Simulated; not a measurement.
# Cs2O2Ni, HSE06: a self-consistent calculation at fixed positions

Program: an electronic-structure code (development build), plane waves with its own PAW datasets. The cell is a known structure type with other elements put in, then strained and with its atoms displaced. It was generated, and needn't be a real material.

## Input

Lengths are in Å, energies in eV and positions fractional. Keys for the starting density, mixing and convergence are left out.

```yaml
crystal:
  lattice:
    - [0.010457, 4.374099, 0.000741]
    - [4.265575, 0.010457, 0.013109]
    - [2.117333, 2.191109, -6.657353]
  atoms:
    - { symbol: Cs, position: [0.342783, 0.343399, 0.303461] }
    - { symbol: Cs, position: [0.645859, 0.665801, 0.68518] }
    - { symbol: O, position: [0.130994, 0.121838, 0.731724] }
    - { symbol: O, position: [0.860987, 0.864769, 0.260569] }
    - { symbol: Ni, position: [0.005694, 0.990814, 0.001431], spin: 2.0 }
kpoints:
  mp_grid: { grid: [4, 5, 3], shift: [0, 0, 0] }
magnetization:
  spin_polarized: true
scf:
  occupations: { method: fermi_dirac, width: 0.121 }
hamiltonian:
  pseudopotentials: { kind: paw }
  xc: hse06
basis:
  ecutwfc: 420
```

## Result

- Free energy: -18324.4904 eV per cell, -3664.8981 eV per atom (its zero depends on the PAW datasets)
- Energy extrapolated to zero smearing: -18324.4904 eV per cell
- Valence electrons: 48
- k-points at the start of the run: 31
- Spin: collinear
- Total spin moment of the cell: about 2.0 μB

Electrons near each atom are the smooth valence density's integral over a sphere (radii in Å: Cs 1.40, O 0.95, Ni 1.38). The spheres may overlap, only waves up to 11 Å⁻¹ are summed, and the values aren't ionic charges. The spin moments are the program's own, from other spheres that don't overlap.

| Atom | Electrons | Spin moment, μB |
|---|---|---|
| Cs 1 | 6.73 | 0.00 |
| Cs 2 | 6.73 | 0.00 |
| O 3 | 5.61 | 0.26 |
| O 4 | 5.65 | 0.27 |
| Ni 5 | 18.15 | 1.43 |

Long-wave Fourier components of the smooth valence density, as its integral over the cell times exp(-iG·r), in electrons:

| h k l | d, Å | Re | Im |
|---|---|---|---|
| 0 0 1 | 6.664 | 10.6 | -0.33 |
| 1 0 0 | 4.156 | 16.6 | -0.57 |
| 1 0 1 | 4.156 | 17.2 | -0.69 |
| 0 1 0 | 4.070 | 17.4 | 1.32 |
| 0 1 1 | 4.055 | 16.3 | 1.16 |
| 0 0 2 | 3.332 | -0.99 | -1.13 |
| 1 0 -1 | 3.117 | 12.4 | -0.38 |
| 1 0 2 | 3.116 | 12.6 | -0.60 |
| 0 1 -1 | 3.087 | 12.5 | 0.38 |
| 0 1 2 | 3.067 | 12.1 | 0.12 |
| 1 1 1 | 3.061 | 29.0 | 1.29 |
| 1 -1 0 | 3.046 | 28.8 | -1.02 |
| 1 1 0 | 2.787 | 10.2 | 0.23 |
| 1 1 2 | 2.777 | 10.4 | -0.19 |

This state isn't known to be the ground state.
